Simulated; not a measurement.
# OsAl2Ge2, PBE: a self-consistent calculation at fixed positions

Program: an electronic-structure code (development build), plane waves with its own PAW datasets. The cell is a known structure type with other elements put in, at an estimated volume. It was generated, and needn't be a real material.

## Input

Lengths are in Å, energies in eV and positions fractional. Keys for the starting density, mixing and convergence are left out.

```yaml
crystal:
  lattice:
    - [4.018634, 0.0, 0.0]
    - [-2.009317, 3.480243, 0.0]
    - [0.0, 0.0, 6.906423]
  atoms:
    - { symbol: Os, position: [0.0, 0.0, 0.0] }
    - { symbol: Al, position: [0.3333, 0.6667, 0.6293] }
    - { symbol: Al, position: [0.6667, 0.3333, 0.3707] }
    - { symbol: Ge, position: [0.3333, 0.6667, 0.26217] }
    - { symbol: Ge, position: [0.6667, 0.3333, 0.73783] }
kpoints:
  mp_grid: { grid: [5, 5, 3], shift: [0.0, 0.0, 0.0] }
magnetization:
  spin_polarized: false
scf:
  occupations: { method: cold, width: 0.2474 }
  lower_state_search: "off"
hamiltonian:
  pseudopotentials: { kind: paw }
  xc: pbe
basis:
  ecutwfc: 420
```

## Result

- Free energy: -21045.2233 eV per cell, -4209.0447 eV per atom (its zero depends on the PAW datasets)
- Energy extrapolated to zero smearing: -21045.2347 eV per cell
- Valence electrons: 50
- k-points at the start of the run: 24
- Spin: not polarised

Electrons near each atom are the smooth valence density's integral over a sphere (radii in Å: Os 1.40, Al 1.40, Ge 1.40). The spheres may overlap, only waves up to 11 Å⁻¹ are summed, and the values aren't ionic charges.

| Atom | Electrons |
|---|---|
| Os 1 | 14.25 |
| Al 2 | 2.27 |
| Al 3 | 2.27 |
| Ge 4 | 13.09 |
| Ge 5 | 13.09 |

Long-wave Fourier components of the smooth valence density, as its integral over the cell times exp(-iG·r), in electrons:

| h k l | d, Å | Re | Im |
|---|---|---|---|
| 0 0 1 | 6.906 | 9.29 | 0.00 |
| 0 1 0 | 3.480 | -0.94 | 0.00 |
| 1 0 0 | 3.480 | -0.94 | 0.00 |
| 1 -1 0 | 3.480 | -0.95 | 0.00 |
| 0 0 2 | 3.453 | -10.3 | 0.00 |
| 0 1 1 | 3.108 | 26.9 | 0.00 |
| 0 1 -1 | 3.108 | -5.80 | 0.00 |
| 1 0 1 | 3.108 | -5.80 | 0.00 |
| 1 0 -1 | 3.108 | 26.9 | 0.00 |
| 1 -1 1 | 3.108 | 26.9 | 0.00 |
| 1 -1 -1 | 3.108 | -5.79 | 0.00 |
| 0 1 2 | 2.451 | 13.2 | 0.00 |
| 0 1 -2 | 2.451 | 17.6 | 0.00 |
| 1 0 2 | 2.451 | 17.6 | 0.00 |

This state isn't known to be the ground state.
